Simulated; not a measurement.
# In2Na2O4, a composed functional: a self-consistent calculation at fixed positions

Program: an electronic-structure code (development build), plane waves with its own PAW datasets. The cell is a known structure type with other elements put in, at an estimated volume. It was generated, and needn't be a real material.

## Input

Lengths are in Å, energies in eV and positions fractional. Keys for the starting density, mixing and convergence are left out.

```yaml
crystal:
  lattice:
    - [0.0, 4.593667, 0.0]
    - [4.593667, 0.0, 0.0]
    - [2.296833, 2.296833, -4.904248]
  atoms:
    - { symbol: In, position: [0.0, 0.0, 0.0] }
    - { symbol: In, position: [0.75, 0.25, 0.5] }
    - { symbol: Na, position: [0.5, 0.5, 0.0] }
    - { symbol: Na, position: [0.25, 0.75, 0.5] }
    - { symbol: O, position: [0.25, 0.25, 0.5] }
    - { symbol: O, position: [0.0, 0.5, 0.0] }
    - { symbol: O, position: [0.5, 0.0, 0.0] }
    - { symbol: O, position: [0.75, 0.75, 0.5] }
kpoints:
  mp_grid: { grid: [4, 4, 4], shift: [0.0, 0.0, 0.5] }
magnetization:
  spin_polarized: false
scf:
  occupations: { method: fermi_dirac, width: 0.0418 }
  lower_state_search: "off"
hamiltonian:
  pseudopotentials: { kind: paw }
  xc: { exchange: slater, correlation: pbe }
basis:
  ecutwfc: 420
```

## Result

- Free energy: -15904.1557 eV per cell, -1988.0195 eV per atom (its zero depends on the PAW datasets)
- Energy extrapolated to zero smearing: -15904.1557 eV per cell
- Valence electrons: 68
- k-points at the start of the run: 11
- Spin: not polarised

Electrons near each atom are the smooth valence density's integral over a sphere (radii in Å: In 1.40, Na 1.40, O 0.95). The spheres may overlap, only waves up to 11 Å⁻¹ are summed, and the values aren't ionic charges.

| Atom | Electrons |
|---|---|
| In 1 | 11.32 |
| In 2 | 11.32 |
| Na 3 | 8.64 |
| Na 4 | 8.64 |
| O 5 | 5.49 |
| O 6 | 5.49 |
| O 7 | 5.49 |
| O 8 | 5.49 |

Long-wave Fourier components of the smooth valence density, as the integral over the cell of the density times exp(-iG·r), in electrons:

| h k l | d, Å | Re | Im |
|---|---|---|---|
| 0 1 1 | 4.160 | 1.82 | 1.82 |
| 1 0 1 | 4.160 | 1.82 | -1.82 |
| 0 1 0 | 4.160 | 1.82 | -1.82 |
| 1 0 0 | 4.160 | 1.82 | 1.82 |
| 1 1 2 | 2.708 | 9.93 | 0.00 |
| 1 -1 1 | 2.708 | 9.93 | 0.00 |
| 1 -1 -1 | 2.708 | 9.93 | 0.00 |
| 1 1 0 | 2.708 | 9.93 | 0.00 |
| 0 1 2 | 2.664 | 0.34 | -0.34 |
| 0 1 -1 | 2.664 | 0.34 | 0.34 |
| 1 0 2 | 2.664 | 0.34 | 0.34 |
| 1 0 -1 | 2.664 | 0.34 | -0.34 |
| 0 0 2 | 2.452 | 39.6 | 0.00 |
| 0 2 1 | 2.297 | 37.1 | 0.00 |

This state isn't known to be the ground state.
